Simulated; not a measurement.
# Co5Er, a composed functional: a self-consistent calculation at fixed positions

Program: an electronic-structure code (development build), plane waves with its own PAW datasets. The cell is a known structure type with other elements put in, at an estimated volume. It was generated, and needn't be a real material.

## Input

Lengths are in Å, energies in eV and positions fractional. Keys for the starting density, mixing and convergence are left out.

```yaml
crystal:
  lattice:
    - [4.909647, 0.0, 0.0]
    - [-2.454824, 4.251882, 0.0]
    - [0.0, 0.0, 4.009444]
  atoms:
    - { symbol: Co, position: [0.3333, 0.6667, 0.0] }
    - { symbol: Co, position: [0.6666, 0.3333, 0.0] }
    - { symbol: Er, position: [0.0, 0.0, 0.0] }
    - { symbol: Co, position: [0.5, 0.0, 0.5] }
    - { symbol: Co, position: [0.5, 0.5, 0.5] }
    - { symbol: Co, position: [0.0, 0.5, 0.5] }
kpoints:
  mp_grid: { grid: [4, 4, 5], shift: [0.0, 0.0, 0.5] }
magnetization:
  spin_polarized: false
scf:
  occupations: { method: fermi_dirac }
  lower_state_search: "off"
hamiltonian:
  pseudopotentials: { kind: paw }
  xc: { exchange: rpw86, correlation: lda }
basis:
  ecutwfc: 420
```

## Result

- Free energy: -38140.1497 eV per cell, -6356.6916 eV per atom (its zero depends on the PAW datasets)
- Energy extrapolated to zero smearing: -38139.7052 eV per cell
- Valence electrons: 107
- k-points at the start of the run: 21
- Spin: not polarised

Electrons near each atom are the smooth valence density's integral over a sphere (radii in Å: Co 1.39, Er 1.40). The spheres may overlap, only waves up to 11 Å⁻¹ are summed, and the values aren't ionic charges.

| Atom | Electrons |
|---|---|
| Co 1 | 16.90 |
| Co 2 | 16.90 |
| Er 3 | 20.10 |
| Co 4 | 16.91 |
| Co 5 | 16.91 |
| Co 6 | 16.91 |

Long-wave Fourier components of the smooth valence density, as its integral over the cell times exp(-iG·r), in electrons:

| h k l | d, Å | Re | Im |
|---|---|---|---|
| 0 1 0 | 4.252 | -11.6 | 0.00 |
| 1 0 0 | 4.252 | -11.6 | 0.00 |
| 1 -1 0 | 4.252 | -11.6 | 0.00 |
| 0 0 1 | 4.009 | 2.81 | 0.00 |
| 0 1 1 | 2.917 | 14.3 | 0.00 |
| 0 1 -1 | 2.917 | 14.3 | 0.00 |
| 1 0 1 | 2.917 | 14.3 | 0.00 |
| 1 0 -1 | 2.917 | 14.3 | 0.00 |
| 1 -1 1 | 2.917 | 14.3 | 0.00 |
| 1 -1 -1 | 2.917 | 14.3 | 0.00 |
| 1 1 0 | 2.455 | 23.6 | 0.01 |
| 1 -2 0 | 2.455 | 23.6 | 0.01 |
| 2 -1 0 | 2.455 | 23.6 | 0.01 |
| 0 2 0 | 2.126 | 31.0 | 0.00 |

This state isn't known to be the ground state.
